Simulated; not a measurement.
# Nb2S2C, PBE: a self-consistent calculation at fixed positions

Program: an electronic-structure code (development build), plane waves with its own PAW datasets. The cell is strained, with displaced atoms. It was generated, and needn't be a real material.

## Input

Lengths are in Å, energies in eV and positions fractional. Keys for the starting density, mixing and convergence are left out.

```yaml
crystal:
  lattice:
    - [1.672781, 2.916197, 0.016037]
    - [-1.681254, 2.921089, 0.013152]
    - [0.010306, -1.90207, 8.628596]
  atoms:
    - { symbol: Nb, position: [0.367151, 0.403724, 0.126821] }
    - { symbol: Nb, position: [0.578369, 0.618438, 0.864722] }
    - { symbol: S, position: [0.219456, 0.249918, 0.688908] }
    - { symbol: S, position: [0.79444, 0.792243, 0.296292] }
    - { symbol: C, position: [0.993412, 0.981625, 0.00315] }
kpoints:
  mp_grid: { grid: [6, 6, 2], shift: [0.0, 0.5, 0.5] }
magnetization:
  spin_polarized: false
scf:
  occupations: { method: fermi_dirac }
  lower_state_search: "off"
hamiltonian:
  pseudopotentials: { kind: paw }
  xc: pbe
basis:
  ecutwfc: 420
```

## Result

- Free energy: -11163.4991 eV per cell, -2232.6998 eV per atom (its zero depends on the PAW datasets)
- Energy extrapolated to zero smearing: -11163.4679 eV per cell
- Valence electrons: 42
- k-points at the start of the run: 36
- Spin: not polarised

Electrons near each atom are the smooth valence density's integral over a sphere (radii in Å: Nb 1.40, S 1.32, C 1.06). The spheres may overlap, only waves up to 11 Å⁻¹ are summed, and the values aren't ionic charges.

| Atom | Electrons |
|---|---|
| Nb 1 | 11.74 |
| Nb 2 | 11.59 |
| S 3 | 5.46 |
| S 4 | 5.51 |
| C 5 | 3.98 |

Long-wave Fourier components of the smooth valence density, as its integral over the cell times exp(-iG·r), in electrons:

| h k l | d, Å | Re | Im |
|---|---|---|---|
| 0 0 1 | 8.638 | 16.2 | 0.18 |
| 0 0 2 | 4.319 | -4.47 | -0.78 |
| 1 1 -1 | 2.897 | -5.07 | -0.10 |
| 0 1 0 | 2.895 | -7.20 | 0.90 |
| 1 0 0 | 2.889 | -6.62 | -1.71 |
| 0 0 3 | 2.879 | -3.72 | -0.38 |
| 1 1 0 | 2.853 | 0.76 | 1.49 |
| 0 1 -1 | 2.839 | -3.33 | 1.23 |
| 1 0 -1 | 2.830 | -3.53 | 0.40 |
| 0 1 1 | 2.659 | -5.74 | 0.39 |
| 1 0 1 | 2.657 | -5.68 | -2.25 |
| 1 1 -2 | 2.651 | -5.61 | -1.22 |
| 1 1 1 | 2.554 | 13.9 | 1.25 |
| 0 1 -2 | 2.535 | 11.1 | -1.02 |

This state isn't known to be the ground state.
